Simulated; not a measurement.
# Ta2S4, r2SCAN +U: a self-consistent calculation at fixed positions

Program: an electronic-structure code (development build), plane waves with its own PAW datasets. The cell is a known structure type with other elements put in, at an estimated volume. It was generated, and needn't be a real material.

## Input

Lengths are in Å, energies in eV and positions fractional. Keys for the starting density, mixing and convergence are left out.

```yaml
crystal:
  lattice:
    - [3.267176, 0.0, 0.0]
    - [-1.633588, 2.82946, 0.0]
    - [0.0, 0.0, 12.10665]
  atoms:
    - { symbol: Ta, position: [0.0, 0.0, 0.25] }
    - { symbol: Ta, position: [0.0, 0.0, 0.75] }
    - { symbol: S, position: [0.3333, 0.6667, 0.118] }
    - { symbol: S, position: [0.6666, 0.3333, 0.618] }
    - { symbol: S, position: [0.3333, 0.6667, 0.382] }
    - { symbol: S, position: [0.6667, 0.3334, 0.882] }
kpoints:
  mp_grid: { grid: [6, 6, 2], shift: [0.0, 0.0, 0.5] }
magnetization:
  spin_polarized: false
scf:
  occupations: { method: fermi_dirac }
  lower_state_search: "off"
hamiltonian:
  pseudopotentials: { kind: paw }
  xc: r2scan
  hubbard:
    projectors: all-electron-ortho-atomic
    sites: [{ species: Ta, l: d, u_eff: 5.15 }]
basis:
  ecutwfc: 500
```

## Result

- Free energy: -23506.8843 eV per cell, -3917.8140 eV per atom (its zero depends on the PAW datasets)
- Energy extrapolated to zero smearing: -23506.8149 eV per cell
- Valence electrons: 50
- k-points at the start of the run: 21
- Spin: not polarised

Electrons near each atom are the smooth valence density's integral over a sphere (radii in Å: Ta 1.40, S 1.32). The spheres may overlap, only waves up to 11 Å⁻¹ are summed, and the values aren't ionic charges.

| Atom | Electrons |
|---|---|
| Ta 1 | 11.28 |
| Ta 2 | 11.28 |
| S 3 | 5.53 |
| S 4 | 5.53 |
| S 5 | 5.53 |
| S 6 | 5.53 |

Eigenvalues of the Hubbard occupation matrices (for one spin):

- Ta 1 5d: 0.33 0.38 0.38 0.39 0.39
- Ta 2 5d: 0.33 0.38 0.38 0.39 0.39

Long-wave Fourier components of the smooth valence density, as its integral over the cell times exp(-iG·r), in electrons:

| h k l | d, Å | Re | Im |
|---|---|---|---|
| 0 0 2 | 6.053 | -19.5 | 0.00 |
| 0 0 4 | 3.027 | 2.58 | 0.00 |
| 0 1 0 | 2.829 | 7.33 | 0.00 |
| 1 0 0 | 2.829 | 7.33 | 0.00 |
| 1 -1 0 | 2.829 | 7.33 | 0.00 |
| 0 1 1 | 2.755 | 5.35 | 0.00 |
| 0 1 -1 | 2.755 | -5.35 | 0.00 |
| 1 0 1 | 2.755 | -5.35 | 0.00 |
| 1 0 -1 | 2.755 | 5.35 | 0.00 |
| 1 -1 1 | 2.755 | 5.35 | 0.00 |
| 1 -1 -1 | 2.755 | -5.35 | 0.00 |
| 0 1 2 | 2.563 | -10.8 | 0.00 |
| 0 1 -2 | 2.563 | -10.8 | 0.00 |
| 1 0 2 | 2.563 | -10.8 | 0.00 |

This state isn't known to be the ground state.
